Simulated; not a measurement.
# Rb2Gd2Cd2Te6, a composed functional: a self-consistent calculation at fixed positions

Program: an electronic-structure code (development build), plane waves with its own PAW datasets. The cell is a known structure type with other elements put in, then strained and with its atoms displaced. It was generated, and needn't be a real material.

## Input

Lengths are in Å, energies in eV and positions fractional. Keys for the starting density, mixing and convergence are left out.

```yaml
crystal:
  lattice:
    - [4.376284, -0.010393, 0.055491]
    - [2.207471, -8.255398, 0.05189]
    - [-0.145337, 0.034003, -11.590451]
  atoms:
    - { symbol: Rb, position: [0.768151, 0.500628, 0.756134] }
    - { symbol: Rb, position: [0.25803, 0.507119, 0.249984] }
    - { symbol: Gd, position: [0.977359, 0.004952, 0.503897] }
    - { symbol: Gd, position: [0.998315, 0.991704, 0.997046] }
    - { symbol: Cd, position: [0.453993, 0.079777, 0.754255] }
    - { symbol: Cd, position: [0.5289, 0.916041, 0.247055] }
    - { symbol: Te, position: [0.414586, 0.258308, 0.544243] }
    - { symbol: Te, position: [0.628246, 0.749235, 0.046989] }
    - { symbol: Te, position: [0.621097, 0.744777, 0.441866] }
    - { symbol: Te, position: [0.328055, 0.245943, 0.950755] }
    - { symbol: Te, position: [0.052267, 0.863374, 0.740998] }
    - { symbol: Te, position: [0.926168, 0.133251, 0.237524] }
kpoints:
  mp_grid: { grid: [4, 2, 2], shift: [0.5, 0.0, 0.0] }
magnetization:
  spin_polarized: false
scf:
  occupations: { method: cold, width: 0.0147 }
  lower_state_search: "off"
hamiltonian:
  pseudopotentials: { kind: paw }
  xc: { exchange: slater, correlation: lyp }
basis:
  ecutwfc: 420
```

## Result

- Free energy: -81046.1620 eV per cell, -6753.8468 eV per atom (its zero depends on the PAW datasets)
- Energy extrapolated to zero smearing: -81046.1617 eV per cell
- Valence electrons: 190
- k-points at the start of the run: 8
- Spin: not polarised

Electrons near each atom are the smooth valence density's integral over a sphere (radii in Å: Rb 1.40, Gd 1.40, Cd 1.40, Te 1.40). The spheres may overlap, only waves up to 11 Å⁻¹ are summed, and the values aren't ionic charges.

| Atom | Electrons |
|---|---|
| Rb 1 | 7.42 |
| Rb 2 | 7.42 |
| Gd 3 | 15.84 |
| Gd 4 | 15.87 |
| Cd 5 | 18.83 |
| Cd 6 | 18.87 |
| Te 7 | 14.15 |
| Te 8 | 14.20 |
| Te 9 | 14.16 |
| Te 10 | 14.18 |
| Te 11 | 14.19 |
| Te 12 | 14.17 |

Long-wave Fourier components of the smooth valence density, as its integral over the cell times exp(-iG·r), in electrons:

| h k l | d, Å | Re | Im |
|---|---|---|---|
| 0 0 1 | 11.588 | 1.74 | -0.33 |
| 0 1 0 | 8.250 | 68.4 | 1.38 |
| 0 1 -1 | 6.739 | -12.4 | -0.53 |
| 0 1 1 | 6.702 | 16.5 | 1.04 |
| 0 0 2 | 5.794 | -1.71 | -0.80 |
| 0 1 -2 | 4.754 | -5.52 | 0.65 |
| 0 1 2 | 4.729 | -6.39 | -4.10 |
| 1 1 0 | 4.234 | -16.0 | 0.64 |
| 1 0 0 | 4.224 | -15.3 | 2.03 |
| 0 2 0 | 4.125 | 3.58 | 0.10 |
| 1 1 -1 | 4.010 | 11.8 | -4.67 |
| 1 0 -1 | 3.998 | -11.0 | -7.87 |
| 1 1 1 | 3.944 | -23.2 | -7.48 |
| 1 0 1 | 3.940 | 19.3 | -1.02 |

This state isn't known to be the ground state.
